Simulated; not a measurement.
# CaIr5, r2SCAN with spin-orbit coupling: a self-consistent calculation at fixed positions

Program: an electronic-structure code (development build), plane waves with its own PAW datasets. The cell is a known structure type with other elements put in, then strained and with its atoms displaced. It was generated, and needn't be a real material.

## Input

Lengths are in Å, energies in eV and positions fractional. Keys for the starting density, mixing and convergence are left out.

```yaml
crystal:
  lattice:
    - [5.260395, 0.018038, -0.027626]
    - [-2.614576, 4.588484, 0.004509]
    - [-0.021613, -0.008405, 4.090027]
  atoms:
    - { symbol: Ca, position: [0.004036, 0.999056, 0.975807] }
    - { symbol: Ir, position: [0.487907, 0.994336, 0.474669] }
    - { symbol: Ir, position: [0.501313, 0.498908, 0.522518] }
    - { symbol: Ir, position: [0.009748, 0.494907, 0.507493] }
    - { symbol: Ir, position: [0.308833, 0.647048, 0.975145] }
    - { symbol: Ir, position: [0.673887, 0.323514, 0.008533] }
kpoints:
  mp_grid: { grid: [4, 4, 5], shift: [0.0, 0.0, 0.5] }
magnetization:
  noncollinear: true
  spin_orbit: true
scf:
  occupations: { method: cold, width: 0.2385 }
hamiltonian:
  pseudopotentials: { kind: paw_fr }
  xc: r2scan
basis:
  ecutwfc: 500
```

## Result

- Free energy: -61440.3353 eV per cell, -10240.0559 eV per atom (its zero depends on the PAW datasets)
- Energy extrapolated to zero smearing: -61440.3415 eV per cell
- Valence electrons: 95
- k-points at the start of the run: 42
- Spin: spinor wavefunctions, with every site's spin moment under 0.01 μB

Electrons near each atom are the smooth valence density's integral over a sphere (radii in Å: Ca 1.40, Ir 1.40). The spheres may overlap, only waves up to 11 Å⁻¹ are summed, and the values aren't ionic charges.

| Atom | Electrons |
|---|---|
| Ca 1 | 8.54 |
| Ir 2 | 16.35 |
| Ir 3 | 16.36 |
| Ir 4 | 16.51 |
| Ir 5 | 16.47 |
| Ir 6 | 16.35 |

Long-wave Fourier components of the smooth valence density, as its integral over the cell times exp(-iG·r), in electrons:

| h k l | d, Å | Re | Im |
|---|---|---|---|
| 0 1 0 | 4.597 | -19.8 | -1.30 |
| 1 0 0 | 4.579 | -16.8 | -2.50 |
| 1 -1 0 | 4.553 | -20.6 | 0.83 |
| 0 0 1 | 4.090 | -5.49 | 2.73 |
| 1 0 -1 | 3.067 | 5.34 | -0.38 |
| 0 1 -1 | 3.062 | 6.89 | 2.35 |
| 1 -1 -1 | 3.053 | 6.23 | -3.14 |
| 0 1 1 | 3.050 | 3.49 | -4.38 |
| 1 0 1 | 3.034 | 9.04 | 1.99 |
| 1 -1 1 | 3.032 | 2.51 | 2.67 |
| 1 1 0 | 2.656 | 13.3 | 1.73 |
| 1 -2 0 | 2.640 | 13.2 | -3.36 |
| 2 -1 0 | 2.630 | 13.2 | 2.53 |
| 0 2 0 | 2.299 | 19.4 | -0.06 |

This state isn't known to be the ground state.
